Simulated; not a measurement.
# Cu2Ce2Sn2, PBE: a self-consistent calculation at fixed positions

Program: an electronic-structure code (development build), plane waves with its own PAW datasets. The cell matches entry 1528232 of the Crystallography Open Database, at 0.974 times its volume per atom.

## Input

Lengths are in Å, energies in eV and positions fractional. Keys for the starting density, mixing and convergence are left out.

```yaml
crystal:
  lattice:
    - [4.54356678, 0.0, 0.0]
    - [-2.27178339, 3.93483986, 0.0]
    - [0.0, 0.0, 7.79732767]
  atoms:
    - { symbol: Cu, position: [0.3333, 0.6667, 0.25], spin: 1.0 }
    - { symbol: Cu, position: [0.6666, 0.3333, 0.75], spin: 1.0 }
    - { symbol: Ce, position: [0.0, 0.0, 0.0], spin: 1.0 }
    - { symbol: Ce, position: [0.0, 0.0, 0.5], spin: 1.0 }
    - { symbol: Sn, position: [0.3333, 0.6667, 0.75] }
    - { symbol: Sn, position: [0.6666, 0.3333, 0.25] }
kpoints:
  mp_grid: { grid: [5, 5, 3], shift: [0.0, 0.0, 0.0] }
magnetization:
  spin_polarized: true
scf:
  occupations: { method: fermi_dirac, width: 0.0521 }
hamiltonian:
  pseudopotentials: { kind: paw }
  xc: pbe
basis:
  ecutwfc: 420
```

## Result

- Free energy: -38452.7975 eV per cell, -6408.7996 eV per atom (its zero depends on the PAW datasets)
- Energy extrapolated to zero smearing: -38452.7414 eV per cell
- Valence electrons: 90
- k-points at the start of the run: 18
- Spin: collinear
- Total spin moment of the cell: about 1.9 μB

Electrons near each atom are the smooth valence density's integral over a sphere (radii in Å: Cu 1.40, Ce 1.40, Sn 1.40). The spheres may overlap, only waves up to 11 Å⁻¹ are summed, and the values aren't ionic charges. The spin moments are the program's own, from other spheres that don't overlap.

| Atom | Electrons | Spin moment, μB |
|---|---|---|
| Cu 1 | 18.52 | 0.01 |
| Cu 2 | 18.52 | 0.01 |
| Ce 3 | 9.30 | 0.80 |
| Ce 4 | 9.30 | 0.80 |
| Sn 5 | 12.50 | -0.02 |
| Sn 6 | 12.50 | -0.02 |

Long-wave Fourier components of the smooth valence density, as its integral over the cell times exp(-iG·r), in electrons:

| h k l | d, Å | Re | Im |
|---|---|---|---|
| 1 0 0 | 3.935 | -13.0 | -0.01 |
| 1 -1 0 | 3.935 | -13.0 | -0.01 |
| 0 1 0 | 3.935 | -13.0 | 0.00 |
| 0 0 2 | 3.899 | -38.9 | 0.00 |
| 1 0 1 | 3.513 | -10.8 | 0.00 |
| 1 0 -1 | 3.513 | 10.8 | 0.00 |
| 1 -1 1 | 3.513 | 10.8 | 0.00 |
| 1 -1 -1 | 3.513 | -10.8 | 0.00 |
| 0 1 1 | 3.513 | 10.8 | 0.00 |
| 0 1 -1 | 3.513 | -10.8 | 0.00 |
| 1 0 2 | 2.769 | 29.4 | 0.01 |
| 1 0 -2 | 2.769 | 29.4 | 0.01 |
| 1 -1 2 | 2.769 | 29.4 | 0.01 |
| 1 -1 -2 | 2.769 | 29.4 | 0.01 |

This state isn't known to be the ground state. An open f shell has many self-consistent states, and a run often ends in a higher one.
